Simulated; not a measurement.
# Ni4, PBE: a self-consistent calculation at fixed positions

Program: an electronic-structure code (development build), plane waves with its own PAW datasets. The cell is a known structure type with other elements put in, then strained and with its atoms displaced. It was generated, and needn't be a real material.

## Input

Lengths are in Å, energies in eV and positions fractional. Keys for the starting density, mixing and convergence are left out.

```yaml
crystal:
  lattice:
    - [3.499887, -0.03223, 0.001026]
    - [-1.777855, 3.046462, 0.007549]
    - [0.001246, 0.011301, 4.252415]
  atoms:
    - { symbol: Ni, position: [0.05202, 0.044113, 0.994841] }
    - { symbol: Ni, position: [0.008461, 0.008041, 0.494529] }
    - { symbol: Ni, position: [0.363367, 0.702965, 0.238656] }
    - { symbol: Ni, position: [0.661259, 0.34075, 0.744626] }
kpoints:
  mp_grid: { grid: [6, 6, 4], shift: [0.0, 0.0, 0.0] }
magnetization:
  spin_polarized: false
scf:
  occupations: { method: tetrahedron }
  lower_state_search: "off"
hamiltonian:
  pseudopotentials: { kind: paw }
  xc: pbe
basis:
  ecutwfc: 420
```

## Result

- Free energy: -23355.7873 eV per cell, -5838.9468 eV per atom (its zero depends on the PAW datasets)
- Valence electrons: 72
- k-points at the start of the run: 76
- Spin: not polarised

Electrons near each atom are the smooth valence density's integral over a sphere (radii in Å: Ni 1.38). The spheres may overlap, only waves up to 11 Å⁻¹ are summed, and the values aren't ionic charges.

| Atom | Electrons |
|---|---|
| Ni 1 | 18.53 |
| Ni 2 | 18.45 |
| Ni 3 | 17.91 |
| Ni 4 | 17.96 |

Long-wave Fourier components of the smooth valence density, as its integral over the cell times exp(-iG·r), in electrons:

| h k l | d, Å | Re | Im |
|---|---|---|---|
| 0 0 1 | 4.252 | 0.58 | 0.00 |
| 1 -1 0 | 3.055 | 14.2 | -1.51 |
| 0 1 0 | 3.030 | 15.4 | -2.86 |
| 1 0 0 | 3.006 | 10.3 | -3.85 |
| 1 -1 -1 | 2.483 | -21.7 | -0.72 |
| 1 -1 1 | 2.479 | 21.0 | 1.78 |
| 0 1 1 | 2.474 | 21.5 | -4.62 |
| 0 1 -1 | 2.461 | -22.4 | 1.52 |
| 1 0 1 | 2.459 | -20.3 | -2.82 |
| 1 0 -1 | 2.451 | 18.3 | -5.69 |
| 0 0 2 | 2.126 | 0.00 | -0.84 |
| 1 -2 0 | 1.764 | 36.7 | 6.20 |
| 2 -1 0 | 1.750 | 36.2 | -4.23 |
| 1 -1 -2 | 1.747 | 26.7 | -2.09 |

This state isn't known to be the ground state.
